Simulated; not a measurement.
# TaAgF3, r2SCAN: a self-consistent calculation at fixed positions

Program: an electronic-structure code (development build), plane waves with its own PAW datasets. The cell is a known structure type with other elements put in, at an estimated volume. It was generated, and needn't be a real material.

## Input

Lengths are in Å, energies in eV and positions fractional. Keys for the starting density, mixing and convergence are left out.

```yaml
crystal:
  lattice:
    - [3.944216, 0.0, 0.0]
    - [0.0, 3.944216, 0.0]
    - [0.0, 0.0, 3.944216]
  atoms:
    - { symbol: Ta, position: [0.5, 0.5, 0.5] }
    - { symbol: Ag, position: [0.0, 0.0, 0.0] }
    - { symbol: F, position: [0.5, 0.5, 0.0] }
    - { symbol: F, position: [0.0, 0.5, 0.5] }
    - { symbol: F, position: [0.5, 0.0, 0.5] }
kpoints:
  mp_grid: { grid: [5, 5, 5], shift: [0.0, 0.0, 0.0] }
magnetization:
  spin_polarized: false
scf:
  occupations: { method: fermi_dirac }
  lower_state_search: "off"
hamiltonian:
  pseudopotentials: { kind: paw }
  xc: r2scan
basis:
  ecutwfc: 500
```

## Result

- Free energy: -19975.8013 eV per cell, -3995.1603 eV per atom (its zero depends on the PAW datasets)
- Energy extrapolated to zero smearing: -19975.7398 eV per cell
- Valence electrons: 53
- k-points at the start of the run: 10
- Spin: not polarised

Electrons near each atom are the smooth valence density's integral over a sphere (radii in Å: Ta 1.40, Ag 1.40, F 0.96). The spheres may overlap, only waves up to 11 Å⁻¹ are summed, and the values aren't ionic charges.

| Atom | Electrons |
|---|---|
| Ta 1 | 11.95 |
| Ag 2 | 18.04 |
| F 3 | 6.86 |
| F 4 | 6.86 |
| F 5 | 6.86 |

Long-wave Fourier components of the smooth valence density, as its integral over the cell times exp(-iG·r), in electrons:

| h k l | d, Å | Re | Im |
|---|---|---|---|
| 0 0 1 | 3.944 | 0.51 | 0.00 |
| 0 1 0 | 3.944 | 0.51 | 0.00 |
| 1 0 0 | 3.944 | 0.51 | 0.00 |
| 0 1 1 | 2.789 | 12.8 | 0.00 |
| 0 1 -1 | 2.789 | 12.8 | 0.00 |
| 1 0 1 | 2.789 | 12.8 | 0.00 |
| 1 0 -1 | 2.789 | 12.8 | 0.00 |
| 1 1 0 | 2.789 | 12.8 | 0.00 |
| 1 -1 0 | 2.789 | 12.8 | 0.00 |
| 1 1 1 | 2.277 | 18.9 | 0.00 |
| 1 1 -1 | 2.277 | 18.9 | 0.00 |
| 1 -1 1 | 2.277 | 18.9 | 0.00 |
| 1 -1 -1 | 2.277 | 18.9 | 0.00 |
| 0 0 2 | 1.972 | 23.6 | 0.00 |

This state isn't known to be the ground state.
